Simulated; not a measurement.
# O2C2SH6, r2SCAN: a self-consistent calculation at fixed positions

Program: an electronic-structure code (development build), plane waves with its own PAW datasets. The system is an isolated atom, molecule or cluster in a periodic box.

## Input

Lengths are in Å, energies in eV and positions fractional. Keys for the starting density, mixing and convergence are left out.

```yaml
crystal:
  lattice:
    - [15.5772, 0.0, 0.0]
    - [0.0, 13.051961, 0.0]
    - [0.0, 0.0, 11.968816]
  atoms:
    - { symbol: O, position: [0.448355932, 0.415981473, 0.423051202] }
    - { symbol: C, position: [0.366574418, 0.426638299, 0.48856205] }
    - { symbol: C, position: [0.511671945, 0.468192831, 0.466718457] }
    - { symbol: O, position: [0.592367987, 0.457142573, 0.424575159] }
    - { symbol: S, position: [0.674946586, 0.527801222, 0.472815734] }
    - { symbol: H, position: [0.354837304, 0.505644989, 0.488767362] }
    - { symbol: H, position: [0.325053414, 0.387943404, 0.45337403] }
    - { symbol: H, position: [0.384235123, 0.398459402, 0.576948798] }
    - { symbol: H, position: [0.500488224, 0.549606932, 0.478085701] }
    - { symbol: H, position: [0.527628645, 0.444664006, 0.559628329] }
    - { symbol: H, position: [0.623680064, 0.612056596, 0.489833209] }
kpoints:
  mp_grid: { grid: [1, 1, 1], shift: [0.0, 0.0, 0.0] }
magnetization:
  spin_polarized: false
scf:
  occupations: { method: fermi_dirac, width: 0.0629 }
  lower_state_search: "off"
hamiltonian:
  pseudopotentials: { kind: paw }
  xc: r2scan
basis:
  ecutwfc: 500
```

## Result

- Free energy: -2638.0236 eV per cell, -239.8203 eV per atom (its zero depends on the PAW datasets)
- Energy extrapolated to zero smearing: -2638.0236 eV per cell
- Valence electrons: 32
- k-points at the start of the run: 1
- Spin: not polarised

Electrons near each atom are the smooth valence density's integral over a sphere (radii in Å: O 0.95, C 1.06, S 1.32, H 0.66). The spheres may overlap, only waves up to 11 Å⁻¹ are summed, and the values aren't ionic charges.

| Atom | Electrons |
|---|---|
| O 1 | 6.04 |
| C 2 | 4.74 |
| C 3 | 5.34 |
| O 4 | 5.98 |
| S 5 | 5.75 |
| H 6 | 0.94 |
| H 7 | 1.13 |
| H 8 | 0.81 |
| H 9 | 0.92 |
| H 10 | 0.82 |
| H 11 | 0.74 |

Long-wave Fourier components of the smooth valence density, as its integral over the cell times exp(-iG·r), in electrons:

| h k l | d, Å | Re | Im |
|---|---|---|---|
| 1 0 0 | 15.577 | -24.2 | 2.61 |
| 0 1 0 | 13.052 | -28.8 | -6.73 |
| 0 0 1 | 11.969 | -29.1 | -7.31 |
| 1 1 0 | 10.004 | 18.4 | 2.95 |
| 1 -1 0 | 10.004 | 25.1 | -8.88 |
| 1 0 1 | 9.491 | 23.2 | 3.67 |
| 1 0 -1 | 9.491 | 20.7 | -8.19 |
| 0 1 1 | 8.821 | 24.3 | 12.6 |
| 0 1 -1 | 8.821 | 28.2 | -0.66 |
| 2 0 0 | 7.789 | 8.22 | -1.70 |
| 1 1 1 | 7.676 | -16.1 | -7.66 |
| 1 1 -1 | 7.676 | -17.1 | 2.41 |
| 1 -1 1 | 7.676 | -26.0 | 2.13 |
| 1 -1 -1 | 7.676 | -19.8 | 13.4 |

This state isn't known to be the ground state.
